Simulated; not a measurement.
# HgPd, r2SCAN: a self-consistent calculation at fixed positions

Program: an electronic-structure code (development build), plane waves with its own PAW datasets. The cell matches entry 9004221 of the Crystallography Open Database, at 1.022 times its volume per atom.

## Input

Lengths are in Å, energies in eV and positions fractional. Keys for the starting density, mixing and convergence are left out.

```yaml
crystal:
  lattice:
    - [3.04829563, 0.0, 0.0]
    - [0.0, 3.04829563, 0.0]
    - [0.0, 0.0, 3.72927641]
  atoms:
    - { symbol: Hg, position: [0.0, 0.0, 0.0] }
    - { symbol: Pd, position: [0.5, 0.5, 0.5] }
kpoints:
  mp_grid: { grid: [6, 6, 5], shift: [0.0, 0.0, 0.5] }
magnetization:
  spin_polarized: false
scf:
  occupations: { method: fermi_dirac }
  lower_state_search: "off"
hamiltonian:
  pseudopotentials: { kind: paw }
  xc: r2scan
basis:
  ecutwfc: 500
```

## Result

- Free energy: -20814.0151 eV per cell, -10407.0076 eV per atom (its zero depends on the PAW datasets)
- Energy extrapolated to zero smearing: -20814.0046 eV per cell
- Valence electrons: 38
- k-points at the start of the run: 30
- Spin: not polarised

Electrons near each atom are the smooth valence density's integral over a sphere (radii in Å: Hg 1.40, Pd 1.40). The spheres may overlap, only waves up to 11 Å⁻¹ are summed, and the values aren't ionic charges.

| Atom | Electrons |
|---|---|
| Hg 1 | 18.72 |
| Pd 2 | 17.28 |

Long-wave Fourier components of the smooth valence density, as its integral over the cell times exp(-iG·r), in electrons:

| h k l | d, Å | Re | Im |
|---|---|---|---|
| 0 0 1 | 3.729 | 1.04 | 0.00 |
| 0 1 0 | 3.048 | 0.84 | 0.00 |
| 1 0 0 | 3.048 | 0.84 | 0.00 |
| 0 1 1 | 2.360 | 19.0 | 0.00 |
| 0 1 -1 | 2.360 | 19.0 | 0.00 |
| 1 0 1 | 2.360 | 19.0 | 0.00 |
| 1 0 -1 | 2.360 | 19.0 | 0.00 |
| 1 1 0 | 2.155 | 17.0 | 0.00 |
| 1 -1 0 | 2.155 | 17.0 | 0.00 |
| 1 1 1 | 1.866 | 0.26 | 0.00 |
| 1 1 -1 | 1.866 | 0.26 | 0.00 |
| 1 -1 1 | 1.866 | 0.26 | 0.00 |
| 1 -1 -1 | 1.866 | 0.26 | 0.00 |
| 0 0 2 | 1.865 | 13.5 | 0.00 |

This state isn't known to be the ground state.
